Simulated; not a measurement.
# Ni2Si2W2, a composed functional: a self-consistent calculation at fixed positions

Program: an electronic-structure code (development build), plane waves with its own PAW datasets. The cell is a known structure type with other elements put in, at an estimated volume. It was generated, and needn't be a real material.

## Input

Lengths are in Å, energies in eV and positions fractional. Keys for the starting density, mixing and convergence are left out.

```yaml
crystal:
  lattice:
    - [3.560608, 0.0, 0.0]
    - [1.780304, -7.327138, 0.0]
    - [0.0, 0.0, -3.393909]
  atoms:
    - { symbol: Ni, position: [0.293, 0.414, 0.75] }
    - { symbol: Ni, position: [0.707, 0.586, 0.25] }
    - { symbol: Si, position: [0.46, 0.08, 0.75] }
    - { symbol: Si, position: [0.54, 0.92, 0.25] }
    - { symbol: W, position: [0.099, 0.802, 0.75] }
    - { symbol: W, position: [0.901, 0.198, 0.25] }
kpoints:
  mp_grid: { grid: [3, 2, 3], shift: [0, 0, 0] }
magnetization:
  spin_polarized: false
scf:
  occupations: { method: fermi_dirac }
hamiltonian:
  pseudopotentials: { kind: paw }
  xc:
    exchange: pbe
    correlation: pbe
    exx: { coeff: 0.352, omega: 0.214 }
basis:
  ecutwfc: 420
```

## Result

The hybrid ran on the mesh above. Its free energy and density were then corrected to a 5×3×5 mesh, by adding the change that a PBE run showed between the two meshes.

- Free energy: -33714.8463 eV per cell, -5619.1410 eV per atom (its zero depends on the PAW datasets)
- Valence electrons: 72
- k-points at the start of the run: 8
- Spin: not polarised

Electrons near each atom are the smooth valence density's integral over a sphere (radii in Å: Ni 1.38, Si 1.40, W 1.40). The spheres may overlap, only waves up to 11 Å⁻¹ are summed, and the values aren't ionic charges.

| Atom | Electrons |
|---|---|
| Ni 1 | 17.48 |
| Ni 2 | 17.48 |
| Si 3 | 4.49 |
| Si 4 | 4.49 |
| W 5 | 12.24 |
| W 6 | 12.24 |

Long-wave Fourier components of the smooth valence density, as its integral over the cell times exp(-iG·r), in electrons:

| h k l | d, Å | Re | Im |
|---|---|---|---|
| 0 1 0 | 7.327 | -15.8 | 0.00 |
| 0 2 0 | 3.664 | 1.89 | 0.00 |
| 1 0 0 | 3.460 | 2.90 | 0.00 |
| 1 1 0 | 3.460 | 2.90 | 0.00 |
| 0 1 1 | 3.080 | 1.28 | 0.00 |
| 0 1 -1 | 3.080 | -1.28 | 0.00 |
| 1 2 0 | 2.877 | 14.1 | 0.00 |
| 1 -1 0 | 2.877 | 14.1 | 0.00 |
| 0 2 1 | 2.490 | -27.9 | 0.00 |
| 0 2 -1 | 2.490 | 27.9 | 0.00 |
| 0 3 0 | 2.442 | -7.79 | 0.00 |
| 1 0 1 | 2.423 | 29.8 | 0.00 |
| 1 0 -1 | 2.423 | -29.8 | 0.00 |
| 1 1 1 | 2.423 | -29.8 | 0.00 |

This state isn't known to be the ground state.
